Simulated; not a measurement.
# Pb3Y, PBE +U: a self-consistent calculation at fixed positions

Program: an electronic-structure code (development build), plane waves with its own PAW datasets. The cell is a known structure type with other elements put in, then strained and with its atoms displaced. It was generated, and needn't be a real material.

## Input

Lengths are in Å, energies in eV and positions fractional. Keys for the starting density, mixing and convergence are left out.

```yaml
crystal:
  lattice:
    - [4.855083, -0.014446, -0.007168]
    - [-0.014446, 4.829521, 0.005186]
    - [-0.007168, 0.005186, 4.85997]
  atoms:
    - { symbol: Pb, position: [0.024532, 0.507014, 0.503639] }
    - { symbol: Pb, position: [0.460114, 0.010547, 0.50764] }
    - { symbol: Pb, position: [0.485358, 0.524443, 0.002198] }
    - { symbol: "Y", position: [0.997449, 0.008194, 0.006806] }
kpoints:
  mp_grid: { grid: [4, 4, 4], shift: [0.0, 0.5, 0.0] }
magnetization:
  spin_polarized: false
scf:
  occupations: { method: cold, width: 0.0119 }
  lower_state_search: "off"
hamiltonian:
  pseudopotentials: { kind: paw }
  xc: pbe
  hubbard:
    projectors: all-electron-ortho-atomic
    sites: [{ species: "Y", l: d, u_eff: 2.09 }]
basis:
  ecutwfc: 420
```

## Result

- Free energy: -39567.1739 eV per cell, -9891.7935 eV per atom (its zero depends on the PAW datasets)
- Energy extrapolated to zero smearing: -39567.1739 eV per cell
- Valence electrons: 53
- k-points at the start of the run: 32
- Spin: not polarised

Electrons near each atom are the smooth valence density's integral over a sphere (radii in Å: Pb 1.40, Y 1.40). The spheres may overlap, only waves up to 11 Å⁻¹ are summed, and the values aren't ionic charges.

| Atom | Electrons |
|---|---|
| Pb 1 | 12.09 |
| Pb 2 | 12.10 |
| Pb 3 | 12.08 |
| Y 4 | 8.72 |

Eigenvalues of the Hubbard occupation matrices (for one spin):

- Y 4 4d: 0.15 0.18 0.21 0.22 0.23

Long-wave Fourier components of the smooth valence density, as its integral over the cell times exp(-iG·r), in electrons:

| h k l | d, Å | Re | Im |
|---|---|---|---|
| 0 0 1 | 4.860 | -2.93 | 0.28 |
| 1 0 0 | 4.855 | -2.69 | -5.17 |
| 0 1 0 | 4.829 | -2.83 | 1.00 |
| 1 0 -1 | 3.440 | -2.90 | 3.04 |
| 1 -1 0 | 3.434 | -2.44 | 0.70 |
| 1 0 1 | 3.430 | -2.66 | 2.35 |
| 0 1 1 | 3.429 | -2.51 | 1.27 |
| 0 1 -1 | 3.422 | -2.56 | 1.11 |
| 1 1 0 | 3.414 | -2.37 | -0.64 |
| 1 -1 -1 | 2.809 | 24.9 | 4.17 |
| 1 -1 1 | 2.800 | 25.0 | 2.62 |
| 1 1 -1 | 2.794 | 25.1 | 0.08 |
| 1 1 1 | 2.793 | 25.2 | -1.47 |
| 0 0 2 | 2.430 | 21.2 | -1.31 |

This state isn't known to be the ground state.
